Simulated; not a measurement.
# NiBe, PBE: a self-consistent calculation at fixed positions

Program: an electronic-structure code (development build), plane waves with its own PAW datasets. The cell is a known structure type with other elements put in, then strained and with its atoms displaced. It was generated, and needn't be a real material.

## Input

Lengths are in Å, energies in eV and positions fractional. Keys for the starting density, mixing and convergence are left out.

```yaml
crystal:
  lattice:
    - [2.545295, -0.003939, -0.043692]
    - [-0.003939, 2.558184, -0.009671]
    - [-0.043692, -0.009671, 2.557878]
  atoms:
    - { symbol: Ni, position: [0.522081, 0.477126, 0.44969] }
    - { symbol: Be, position: [0.992371, 0.989407, 0.993412] }
kpoints:
  mp_grid: { grid: [7, 7, 7], shift: [0.5, 0.5, 0.0] }
magnetization:
  spin_polarized: false
scf:
  occupations: { method: fermi_dirac }
  lower_state_search: "off"
hamiltonian:
  pseudopotentials: { kind: paw }
  xc: pbe
basis:
  ecutwfc: 420
```

## Result

- Free energy: -5933.3048 eV per cell, -2966.6524 eV per atom (its zero depends on the PAW datasets)
- Energy extrapolated to zero smearing: -5933.2920 eV per cell
- Valence electrons: 20
- k-points at the start of the run: 172
- Spin: not polarised

Electrons near each atom are the smooth valence density's integral over a sphere (radii in Å: Ni 1.38, Be 1.31). The spheres may overlap, only waves up to 11 Å⁻¹ are summed, and the values aren't ionic charges.

| Atom | Electrons |
|---|---|
| Ni 1 | 18.34 |
| Be 2 | 2.80 |

Long-wave Fourier components of the smooth valence density, as its integral over the cell times exp(-iG·r), in electrons:

| h k l | d, Å | Re | Im |
|---|---|---|---|
| 0 1 0 | 2.558 | -12.0 | -1.77 |
| 0 0 1 | 2.557 | -11.5 | -3.89 |
| 1 0 0 | 2.544 | -11.9 | 1.76 |
| 1 0 -1 | 1.835 | 8.68 | -4.23 |
| 0 1 -1 | 1.815 | 9.41 | -1.64 |
| 1 -1 0 | 1.807 | 9.12 | -2.64 |
| 0 1 1 | 1.802 | 8.49 | 4.20 |
| 1 1 0 | 1.801 | 9.46 | 0.05 |
| 1 0 1 | 1.773 | 9.17 | 1.64 |
| 1 1 -1 | 1.493 | -7.45 | 2.37 |
| 1 -1 -1 | 1.489 | -6.46 | 4.36 |
| 1 -1 1 | 1.463 | -7.62 | -0.26 |
| 1 1 1 | 1.452 | -7.18 | -2.37 |
| 0 2 0 | 1.279 | 5.92 | 1.76 |

This state isn't known to be the ground state.
